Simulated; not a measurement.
# Co3YB2, a composed functional: a self-consistent calculation at fixed positions

Program: an electronic-structure code (development build), plane waves with its own PAW datasets. The cell matches entry 1510628 of the Crystallography Open Database, at 0.981 times its volume per atom.

## Input

Lengths are in Å, energies in eV and positions fractional. Keys for the starting density, mixing and convergence are left out.

```yaml
crystal:
  lattice:
    - [2.508945, 4.345616, 0.0]
    - [-2.508945, 4.345616, 0.0]
    - [0.0, 0.0, 3.015105]
  atoms:
    - { symbol: Co, position: [0.5, 0.5, 0.5] }
    - { symbol: Co, position: [0.5, 0.0, 0.5] }
    - { symbol: Co, position: [0.0, 0.5, 0.5] }
    - { symbol: "Y", position: [0.0, 0.0, 0.0] }
    - { symbol: B, position: [0.3333, 0.3334, 0.0] }
    - { symbol: B, position: [0.6666, 0.6667, 0.0] }
kpoints:
  mp_grid: { grid: [3, 3, 4], shift: [0, 0, 0] }
magnetization:
  spin_polarized: false
scf:
  occupations: { method: fermi_dirac, width: 0.0894 }
hamiltonian:
  pseudopotentials: { kind: paw }
  xc:
    exchange: pbe
    correlation: pbe
    exx: { coeff: 0.214, omega: 0.279 }
basis:
  ecutwfc: 420
```

## Result

The hybrid ran on the mesh above. Its free energy and density were then corrected to a 4×4×6 mesh, by adding the change that a PBE run showed between the two meshes.

- Free energy: -19537.2987 eV per cell, -3256.2165 eV per atom (its zero depends on the PAW datasets)
- Valence electrons: 68
- k-points at the start of the run: 12
- Spin: not polarised

Electrons near each atom are the smooth valence density's integral over a sphere (radii in Å: Co 1.39, Y 1.40, B 1.15). The spheres may overlap, only waves up to 11 Å⁻¹ are summed, and the values aren't ionic charges.

| Atom | Electrons |
|---|---|
| Co 1 | 17.42 |
| Co 2 | 17.42 |
| Co 3 | 17.42 |
| Y 4 | 8.94 |
| B 5 | 2.96 |
| B 6 | 2.96 |

Long-wave Fourier components of the smooth valence density, as its integral over the cell times exp(-iG·r), in electrons:

| h k l | d, Å | Re | Im |
|---|---|---|---|
| 0 1 0 | 4.346 | -9.27 | 0.00 |
| 1 0 0 | 4.346 | -9.27 | 0.00 |
| 1 1 0 | 4.346 | -9.28 | 0.00 |
| 0 0 1 | 3.015 | -30.0 | 0.00 |
| 1 -1 0 | 2.509 | -5.44 | 0.00 |
| 1 2 0 | 2.509 | -5.44 | 0.00 |
| 2 1 0 | 2.509 | -5.44 | 0.00 |
| 0 1 1 | 2.477 | 14.4 | 0.00 |
| 0 1 -1 | 2.477 | 14.4 | 0.00 |
| 1 0 1 | 2.477 | 14.4 | 0.00 |
| 1 0 -1 | 2.477 | 14.4 | 0.00 |
| 1 1 1 | 2.477 | 14.4 | 0.00 |
| 1 1 -1 | 2.477 | 14.4 | 0.00 |
| 0 2 0 | 2.173 | 33.2 | 0.00 |

This state isn't known to be the ground state.
